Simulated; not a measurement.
# AgFeS2, RPBE: a self-consistent calculation at fixed positions

Program: an electronic-structure code (development build), plane waves with its own PAW datasets. The cell is a known structure type with other elements put in, then strained and with its atoms displaced. It was generated, and needn't be a real material.

## Input

Lengths are in Å, energies in eV and positions fractional. Keys for the starting density, mixing and convergence are left out.

```yaml
crystal:
  lattice:
    - [3.497146, -0.030943, -0.00125]
    - [-1.775371, 3.10125, -0.029078]
    - [-0.002443, -0.067028, 6.943331]
  atoms:
    - { symbol: Ag, position: [0.266093, 0.60733, 0.543792] }
    - { symbol: Fe, position: [0.917735, 0.971377, 0.005623] }
    - { symbol: S, position: [0.349484, 0.686793, 0.164733] }
    - { symbol: S, position: [0.650936, 0.305897, 0.815175] }
kpoints:
  mp_grid: { grid: [6, 6, 3], shift: [0.0, 0.5, 0.5] }
magnetization:
  spin_polarized: false
scf:
  occupations: { method: fermi_dirac }
  lower_state_search: "off"
hamiltonian:
  pseudopotentials: { kind: paw }
  xc: rpbe
basis:
  ecutwfc: 420
```

## Result

- Free energy: -13895.0373 eV per cell, -3473.7593 eV per atom (its zero depends on the PAW datasets)
- Energy extrapolated to zero smearing: -13894.9716 eV per cell
- Valence electrons: 47
- k-points at the start of the run: 54
- Spin: not polarised

Electrons near each atom are the smooth valence density's integral over a sphere (radii in Å: Ag 1.40, Fe 1.40, S 1.32). The spheres may overlap, only waves up to 11 Å⁻¹ are summed, and the values aren't ionic charges.

| Atom | Electrons |
|---|---|
| Ag 1 | 17.88 |
| Fe 2 | 15.99 |
| S 3 | 5.45 |
| S 4 | 5.34 |

Long-wave Fourier components of the smooth valence density, as its integral over the cell times exp(-iG·r), in electrons:

| h k l | d, Å | Re | Im |
|---|---|---|---|
| 0 0 1 | 6.942 | 2.77 | 4.49 |
| 0 0 2 | 3.471 | 20.3 | -8.60 |
| 0 1 0 | 3.085 | -0.63 | 10.1 |
| 1 -1 0 | 3.065 | 1.01 | 14.7 |
| 1 0 0 | 3.019 | 5.60 | -6.92 |
| 0 1 -1 | 2.840 | 17.3 | -2.13 |
| 1 -1 1 | 2.813 | 16.3 | -8.15 |
| 0 1 1 | 2.799 | 20.8 | -7.92 |
| 1 -1 -1 | 2.795 | 14.7 | -3.47 |
| 1 0 -1 | 2.779 | 9.23 | 17.4 |
| 1 0 1 | 2.759 | 9.59 | 15.9 |
| 0 1 -2 | 2.328 | -2.32 | 3.85 |
| 0 0 3 | 2.314 | -0.03 | 5.81 |
| 1 -1 2 | 2.308 | 11.7 | 12.8 |

This state isn't known to be the ground state.
